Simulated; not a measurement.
# NaF3Tl, revPBE with spin-orbit coupling: a self-consistent calculation at fixed positions

Program: an electronic-structure code (development build), plane waves with its own PAW datasets. The cell is a crystal's, with a point defect. It was generated, and needn't be a real material.

## Input

Lengths are in Å, energies in eV and positions fractional. Keys for the starting density, mixing and convergence are left out.

```yaml
crystal:
  lattice:
    - [4.090261, 0.027929, 0.006701]
    - [0.027929, 4.118502, -0.022431]
    - [0.006701, -0.022431, 4.030579]
  atoms:
    - { symbol: Na, position: [0.968093, 0.952636, 0.968365] }
    - { symbol: F, position: [0.484651, 0.53896, 0.473939] }
    - { symbol: F, position: [0.483236, 0.48339, 0.971486] }
    - { symbol: Tl, position: [0.982641, 0.435134, 0.555711] }
    - { symbol: F, position: [0.518395, 0.981271, 0.474091] }
kpoints:
  mp_grid: { grid: [5, 5, 5], shift: [0.0, 0.5, 0.0] }
magnetization:
  noncollinear: true
  spin_orbit: true
scf:
  occupations: { method: fermi_dirac }
hamiltonian:
  pseudopotentials: { kind: paw_fr }
  xc: revpbe
basis:
  ecutwfc: 420
```

## Result

- Free energy: -15403.1434 eV per cell, -3080.6287 eV per atom (its zero depends on the PAW datasets)
- Energy extrapolated to zero smearing: -15403.0879 eV per cell
- Valence electrons: 43
- k-points at the start of the run: 63
- Spin: spinor wavefunctions, with every site's spin moment under 0.01 μB

Electrons near each atom are the smooth valence density's integral over a sphere (radii in Å: Na 1.40, F 0.96, Tl 1.40). The spheres may overlap, only waves up to 11 Å⁻¹ are summed, and the values aren't ionic charges.

| Atom | Electrons |
|---|---|
| Na 1 | 8.29 |
| F 2 | 6.72 |
| F 3 | 6.64 |
| Tl 4 | 11.38 |
| F 5 | 6.63 |

Long-wave Fourier components of the smooth valence density, as its integral over the cell times exp(-iG·r), in electrons:

| h k l | d, Å | Re | Im |
|---|---|---|---|
| 0 1 0 | 4.118 | -7.17 | 0.09 |
| 1 0 0 | 4.090 | -2.55 | 1.91 |
| 0 0 1 | 4.030 | -7.16 | 3.65 |
| 1 1 0 | 2.922 | 5.07 | 0.18 |
| 0 1 -1 | 2.896 | 5.44 | 3.83 |
| 1 -1 0 | 2.882 | 5.29 | 4.37 |
| 1 0 1 | 2.876 | 4.87 | 4.28 |
| 1 0 -1 | 2.866 | 5.64 | -4.40 |
| 0 1 1 | 2.865 | 7.26 | 0.10 |
| 1 1 -1 | 2.372 | 13.9 | 6.49 |
| 1 1 1 | 2.360 | 13.9 | 7.08 |
| 1 -1 1 | 2.356 | 15.1 | -4.22 |
| 1 -1 -1 | 2.333 | 15.0 | -4.85 |
| 0 2 0 | 2.059 | 18.9 | 5.90 |

A later search on this cell and these settings reached a state 7.7 meV per atom lower, so the state above isn't the ground state.
